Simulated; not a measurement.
# CdK4P2, r2SCANh: a self-consistent calculation at fixed positions

Program: an electronic-structure code (development build), plane waves with its own PAW datasets. The cell is a known structure type with other elements put in, at an estimated volume, with no exact symmetry. It was generated, and needn't be a real material.

## Input

Lengths are in Å, energies in eV and positions fractional. Keys for the starting density, mixing and convergence are left out.

```yaml
crystal:
  lattice:
    - [2.97278122, 5.52872332, -0.08813102]
    - [-3.20534209, 5.66299175, -0.00755966]
    - [-3.25539055, 1.84494468, 10.46246572]
  atoms:
    - { symbol: Cd, position: [0.021895, 0.036688, 0.014316] }
    - { symbol: K, position: [0.378299, 0.220319, 0.178827] }
    - { symbol: K, position: [0.624555, 0.796469, 0.831558] }
    - { symbol: P, position: [0.101064, 0.772519, 0.259118] }
    - { symbol: P, position: [0.891923, 0.233241, 0.721989] }
    - { symbol: K, position: [0.20133, 0.592336, 0.641825] }
    - { symbol: K, position: [0.790599, 0.393735, 0.399975] }
kpoints:
  mp_grid: { grid: [2, 2, 1], shift: [0, 0, 0] }
magnetization:
  spin_polarized: false
scf:
  occupations: { method: cold, width: 0.1426 }
hamiltonian:
  pseudopotentials: { kind: paw }
  xc: r2scanh
basis:
  ecutwfc: 500
```

## Result

The hybrid ran on the mesh above. Its free energy and density were then corrected to a 4×4×2 mesh, by adding the change that an r2SCAN run showed between the two meshes.

- Free energy: -15957.0549 eV per cell, -2279.5793 eV per atom (its zero depends on the PAW datasets)
- Valence electrons: 66
- k-points at the start of the run: 4
- Spin: not polarised

Electrons near each atom are the smooth valence density's integral over a sphere (radii in Å: Cd 1.40, K 1.40, P 1.39). The spheres may overlap, only waves up to 11 Å⁻¹ are summed, and the values aren't ionic charges.

| Atom | Electrons |
|---|---|
| Cd 1 | 18.59 |
| K 2 | 7.79 |
| K 3 | 7.79 |
| P 4 | 4.11 |
| P 5 | 4.05 |
| K 6 | 7.79 |
| K 7 | 7.79 |

Long-wave Fourier components of the smooth valence density, as the integral over the cell of the density times exp(-iG·r), in electrons:

| h k l | d, Å | Re | Im |
|---|---|---|---|
| 0 0 1 | 10.434 | 13.7 | -0.43 |
| 1 1 0 | 5.521 | 14.8 | -5.24 |
| 0 1 1 | 5.435 | 16.3 | -4.51 |
| 1 1 1 | 5.236 | 8.92 | -6.63 |
| 0 0 2 | 5.217 | 1.72 | -3.72 |
| 1 0 0 | 5.208 | 17.1 | -2.02 |
| 0 1 0 | 5.170 | 9.67 | -4.59 |
| 1 0 -1 | 5.075 | 13.2 | -2.74 |
| 1 1 -1 | 4.588 | 4.24 | -2.80 |
| 0 1 2 | 4.533 | 7.53 | -6.86 |
| 1 0 1 | 4.332 | 4.94 | -4.11 |
| 1 1 2 | 4.134 | 31.8 | -12.7 |
| 1 0 -2 | 4.112 | 34.4 | 5.37 |
| 0 1 -1 | 4.105 | 34.1 | 0.16 |

This state isn't known to be the ground state.
